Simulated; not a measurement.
# Pt2Zn2, HSE06: a self-consistent calculation at fixed positions

Program: an electronic-structure code (development build), plane waves with its own PAW datasets. The cell is strained, with displaced atoms. It was generated, and needn't be a real material.

## Input

Lengths are in Å, energies in eV and positions fractional. Keys for the starting density, mixing and convergence are left out.

```yaml
crystal:
  lattice:
    - [5.938648, 0.054521, 0.091137]
    - [0.02726, 3.014344, 0.037658]
    - [0.055847, 0.046152, 3.465465]
  atoms:
    - { symbol: Pt, position: [0.002969, 0.032138, 0.002369] }
    - { symbol: Pt, position: [0.496425, 0.040542, 0.007334] }
    - { symbol: Zn, position: [0.248457, 0.535177, 0.464803] }
    - { symbol: Zn, position: [0.760672, 0.483215, 0.50571] }
kpoints:
  mp_grid: { grid: [2, 4, 4], shift: [0, 0, 0] }
magnetization:
  spin_polarized: false
scf:
  occupations: { method: fermi_dirac }
hamiltonian:
  pseudopotentials: { kind: paw }
  xc: hse06
basis:
  ecutwfc: 420
```

## Result

The hybrid ran on the mesh above. Its free energy and density were then corrected to a 3×6×5 mesh, by adding the change that a PBE run showed between the two meshes.

- Free energy: -31690.6569 eV per cell, -7922.6642 eV per atom (its zero depends on the PAW datasets)
- Valence electrons: 60
- k-points at the start of the run: 20
- Spin: not polarised

Electrons near each atom are the smooth valence density's integral over a sphere (radii in Å: Pt 1.40, Zn 1.40). The spheres may overlap, only waves up to 11 Å⁻¹ are summed, and the values aren't ionic charges.

| Atom | Electrons |
|---|---|
| Pt 1 | 17.00 |
| Pt 2 | 16.96 |
| Zn 3 | 11.35 |
| Zn 4 | 11.30 |

Long-wave Fourier components of the smooth valence density, as its integral over the cell times exp(-iG·r), in electrons:

| h k l | d, Å | Re | Im |
|---|---|---|---|
| 1 0 0 | 5.936 | 0.82 | -0.67 |
| 0 0 1 | 3.463 | 6.58 | -2.43 |
| 1 0 1 | 3.033 | -2.83 | -0.28 |
| 0 1 0 | 3.013 | 4.62 | -4.01 |
| 2 0 0 | 2.968 | 4.83 | 1.06 |
| 1 0 -1 | 2.952 | 1.53 | -0.96 |
| 1 1 0 | 2.706 | 2.01 | -0.06 |
| 1 -1 0 | 2.668 | -2.97 | -0.98 |
| 0 1 1 | 2.302 | 29.6 | -3.57 |
| 2 0 1 | 2.289 | 29.7 | 0.07 |
| 0 1 -1 | 2.245 | 28.3 | -5.02 |
| 2 0 -1 | 2.220 | 28.7 | -1.56 |
| 1 1 1 | 2.172 | 0.13 | 0.30 |
| 2 1 0 | 2.133 | 27.3 | -4.72 |

This state isn't known to be the ground state.
